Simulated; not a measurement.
# F8Li4Cs4, PBE: a self-consistent calculation at fixed positions

Program: an electronic-structure code (development build), plane waves with its own PAW datasets. The cell is strained, with displaced atoms. It was generated, and needn't be a real material.

## Input

Lengths are in Å, energies in eV and positions fractional. Keys for the starting density, mixing and convergence are left out.

```yaml
crystal:
  lattice:
    - [6.084265, -0.037372, -0.012986]
    - [3.078323, -5.786767, -0.113116]
    - [0.134742, -0.150563, -8.199477]
  atoms:
    - { symbol: F, position: [0.662912, 0.685018, 0.756751] }
    - { symbol: F, position: [0.33397, 0.321667, 0.244275] }
    - { symbol: Li, position: [0.46518, 0.582945, 0.627383] }
    - { symbol: Li, position: [0.957753, 0.573788, 0.861305] }
    - { symbol: Li, position: [0.532616, 0.418627, 0.34804] }
    - { symbol: Li, position: [0.037492, 0.416279, 0.140531] }
    - { symbol: Cs, position: [0.664519, 0.172623, 0.931556] }
    - { symbol: Cs, position: [0.145921, 0.179095, 0.564672] }
    - { symbol: Cs, position: [0.331166, 0.820838, 0.079892] }
    - { symbol: Cs, position: [0.842957, 0.826833, 0.425988] }
    - { symbol: F, position: [0.15434, 0.701075, 0.746416] }
    - { symbol: F, position: [0.833897, 0.315808, 0.252566] }
    - { symbol: F, position: [0.608386, 0.283632, 0.569069] }
    - { symbol: F, position: [0.115568, 0.287638, 0.912908] }
    - { symbol: F, position: [0.407223, 0.713264, 0.428596] }
    - { symbol: F, position: [0.891606, 0.714037, 0.068502] }
kpoints:
  mp_grid: { grid: [4, 3, 3], shift: [0.0, 0.5, 0.5] }
magnetization:
  spin_polarized: false
scf:
  occupations: { method: fermi_dirac }
  lower_state_search: "off"
hamiltonian:
  pseudopotentials: { kind: paw }
  xc: pbe
basis:
  ecutwfc: 420
```

## Result

- Free energy: -29990.9526 eV per cell, -1874.4345 eV per atom (its zero depends on the PAW datasets)
- Energy extrapolated to zero smearing: -29990.9526 eV per cell
- Valence electrons: 104
- k-points at the start of the run: 19
- Spin: not polarised

Electrons near each atom are the smooth valence density's integral over a sphere (radii in Å: F 0.96, Li 1.40, Cs 1.40). The spheres may overlap, only waves up to 11 Å⁻¹ are summed, and the values aren't ionic charges.

| Atom | Electrons |
|---|---|
| F 1 | 6.70 |
| F 2 | 6.71 |
| Li 3 | 4.23 |
| Li 4 | 4.61 |
| Li 5 | 4.24 |
| Li 6 | 4.16 |
| Cs 7 | 6.70 |
| Cs 8 | 6.70 |
| Cs 9 | 6.70 |
| Cs 10 | 6.70 |
| F 11 | 6.69 |
| F 12 | 6.71 |
| F 13 | 6.72 |
| F 14 | 6.73 |
| F 15 | 6.73 |
| F 16 | 6.72 |

Long-wave Fourier components of the smooth valence density, as its integral over the cell times exp(-iG·r), in electrons:

| h k l | d, Å | Re | Im |
|---|---|---|---|
| 0 0 1 | 8.195 | -0.23 | -0.47 |
| 0 1 0 | 5.765 | -13.5 | 0.28 |
| 1 1 0 | 5.406 | 0.69 | -0.20 |
| 1 0 0 | 5.354 | 0.67 | 0.70 |
| 0 1 1 | 4.799 | -7.72 | 1.03 |
| 0 1 -1 | 4.636 | 7.31 | -0.31 |
| 1 1 1 | 4.584 | -13.8 | 0.34 |
| 1 0 -1 | 4.484 | 13.1 | -1.48 |
| 1 0 1 | 4.480 | 12.9 | 0.95 |
| 1 1 -1 | 4.445 | -14.7 | 2.05 |
| 0 0 2 | 4.098 | 0.11 | 0.80 |
| 0 1 2 | 3.399 | 11.9 | 0.10 |
| 1 1 2 | 3.319 | 1.23 | -1.04 |
| 0 1 -2 | 3.283 | 10.6 | 0.43 |

This state isn't known to be the ground state.
